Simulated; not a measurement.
# S3O6TiCs, RPBE: a self-consistent calculation at fixed positions

Program: an electronic-structure code (development build), plane waves with its own PAW datasets. The cell is a known structure type with other elements put in, at an estimated volume. It was generated, and needn't be a real material.

## Input

Lengths are in Å, energies in eV and positions fractional. Keys for the starting density, mixing and convergence are left out.

```yaml
crystal:
  lattice:
    - [4.05572953, 2.34157299, 3.29368974]
    - [-4.05572953, 2.34157299, 3.29368974]
    - [0.0, -4.68315688, 3.29368974]
  atoms:
    - { symbol: S, position: [0.0395, 0.0897, 0.4851] }
    - { symbol: S, position: [0.4851, 0.0395, 0.0897] }
    - { symbol: S, position: [0.0897, 0.4851, 0.0395] }
    - { symbol: O, position: [0.8699, 0.0041, 0.6095] }
    - { symbol: O, position: [0.6095, 0.8699, 0.0041] }
    - { symbol: O, position: [0.0041, 0.6095, 0.8699] }
    - { symbol: Ti, position: [0.0194, 0.0193, 0.0194] }
    - { symbol: O, position: [0.2497, 0.0769, 0.5715] }
    - { symbol: O, position: [0.5715, 0.2497, 0.0769] }
    - { symbol: O, position: [0.0769, 0.5715, 0.2497] }
    - { symbol: Cs, position: [0.5553, 0.5552, 0.5553] }
kpoints:
  mp_grid: { grid: [3, 3, 3], shift: [0.0, 0.0, 0.0] }
magnetization:
  spin_polarized: false
scf:
  occupations: { method: fermi_dirac, width: 0.0722 }
  lower_state_search: "off"
hamiltonian:
  pseudopotentials: { kind: paw }
  xc: rpbe
basis:
  ecutwfc: 420
```

## Result

- Free energy: -14302.8216 eV per cell, -1300.2565 eV per atom (its zero depends on the PAW datasets)
- Energy extrapolated to zero smearing: -14302.7447 eV per cell
- Valence electrons: 75
- k-points at the start of the run: 14
- Spin: not polarised

Electrons near each atom are the smooth valence density's integral over a sphere (radii in Å: S 1.32, O 0.95, Ti 1.40, Cs 1.40). The spheres may overlap, only waves up to 11 Å⁻¹ are summed, and the values aren't ionic charges.

| Atom | Electrons |
|---|---|
| S 1 | 9.69 |
| S 2 | 9.69 |
| S 3 | 9.69 |
| O 4 | 6.21 |
| O 5 | 6.21 |
| O 6 | 6.21 |
| Ti 7 | 10.58 |
| O 8 | 6.20 |
| O 9 | 6.19 |
| O 10 | 6.20 |
| Cs 11 | 6.71 |

Long-wave Fourier components of the smooth valence density, as its integral over the cell times exp(-iG·r), in electrons:

| h k l | d, Å | Re | Im |
|---|---|---|---|
| 0 0 1 | 5.725 | 12.8 | -1.50 |
| 0 1 0 | 5.725 | 12.8 | -1.50 |
| 1 0 0 | 5.725 | 12.8 | -1.50 |
| 0 1 -1 | 4.056 | 4.86 | -1.08 |
| 1 0 -1 | 4.056 | 4.86 | 1.09 |
| 1 -1 0 | 4.056 | 4.86 | -1.10 |
| 1 0 1 | 4.041 | -0.81 | 4.66 |
| 0 1 1 | 4.041 | -0.81 | 4.67 |
| 1 1 0 | 4.041 | -0.81 | 4.67 |
| 1 -1 1 | 3.309 | -11.7 | 7.87 |
| 1 -1 -1 | 3.309 | -11.7 | -7.88 |
| 1 1 -1 | 3.309 | -11.7 | 7.88 |
| 1 1 1 | 3.294 | -3.79 | 12.5 |
| 0 0 2 | 2.863 | 19.9 | -13.1 |

This state isn't known to be the ground state.
